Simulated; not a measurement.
# Ag4P6Ge2, r2SCAN: a self-consistent calculation at fixed positions

Program: an electronic-structure code (development build), plane waves with its own PAW datasets. The cell is disordered. It was generated, and needn't be a real material.

## Input

Lengths are in Å, energies in eV and positions fractional. Keys for the starting density, mixing and convergence are left out.

```yaml
crystal:
  lattice:
    - [5.438551, 0.389589, 0.528963]
    - [0.413288, 7.206293, -0.470744]
    - [0.378721, 0.155133, 5.874349]
  atoms:
    - { symbol: Ag, position: [0.343853, 0.076873, 0.632244] }
    - { symbol: Ag, position: [0.054617, 0.347539, 0.970238] }
    - { symbol: Ag, position: [0.352619, 0.673932, 0.532072] }
    - { symbol: Ag, position: [0.541026, 0.520223, 0.005048] }
    - { symbol: P, position: [0.980295, 0.65818, 0.258345] }
    - { symbol: P, position: [0.770581, 0.795225, 0.644187] }
    - { symbol: P, position: [0.007552, 0.909515, 0.927938] }
    - { symbol: P, position: [0.28022, 0.351098, 0.344241] }
    - { symbol: P, position: [0.710858, 0.959999, 0.294864] }
    - { symbol: P, position: [0.091995, 0.076085, 0.278961] }
    - { symbol: Ge, position: [0.691724, 0.329809, 0.50372] }
    - { symbol: Ge, position: [0.451576, 0.900326, 0.007666] }
kpoints:
  mp_grid: { grid: [4, 3, 3], shift: [0.0, 0.5, 0.0] }
magnetization:
  spin_polarized: false
scf:
  occupations: { method: fermi_dirac }
  lower_state_search: "off"
hamiltonian:
  pseudopotentials: { kind: paw }
  xc: r2scan
basis:
  ecutwfc: 500
```

## Result

- Free energy: -43569.3352 eV per cell, -3630.7779 eV per atom (its zero depends on the PAW datasets)
- Energy extrapolated to zero smearing: -43569.2523 eV per cell
- Valence electrons: 134
- k-points at the start of the run: 19
- Spin: not polarised

Electrons near each atom are the smooth valence density's integral over a sphere (radii in Å: Ag 1.40, P 1.39, Ge 1.40). The spheres may overlap, only waves up to 11 Å⁻¹ are summed, and the values aren't ionic charges.

| Atom | Electrons |
|---|---|
| Ag 1 | 18.15 |
| Ag 2 | 17.97 |
| Ag 3 | 17.97 |
| Ag 4 | 17.95 |
| P 5 | 4.32 |
| P 6 | 4.44 |
| P 7 | 4.51 |
| P 8 | 4.48 |
| P 9 | 4.70 |
| P 10 | 4.65 |
| Ge 11 | 12.61 |
| Ge 12 | 12.99 |

Long-wave Fourier components of the smooth valence density, as its integral over the cell times exp(-iG·r), in electrons:

| h k l | d, Å | Re | Im |
|---|---|---|---|
| 0 1 0 | 7.169 | -8.14 | -2.96 |
| 0 0 1 | 5.802 | 2.58 | 8.50 |
| 1 0 0 | 5.361 | -26.4 | -18.7 |
| 0 1 -1 | 4.638 | -12.5 | -8.02 |
| 1 1 0 | 4.586 | 3.67 | -28.3 |
| 0 1 1 | 4.392 | -7.63 | 5.01 |
| 1 0 1 | 4.314 | 19.1 | -2.57 |
| 1 -1 0 | 4.050 | -5.75 | 6.19 |
| 1 1 1 | 3.802 | -7.37 | -21.2 |
| 1 0 -1 | 3.644 | -0.31 | 10.7 |
| 1 -1 1 | 3.599 | 19.5 | 13.8 |
| 0 2 0 | 3.584 | 7.21 | 8.17 |
| 1 1 -1 | 3.423 | -23.9 | -7.62 |
| 1 2 0 | 3.175 | -34.7 | 12.1 |

This state isn't known to be the ground state.
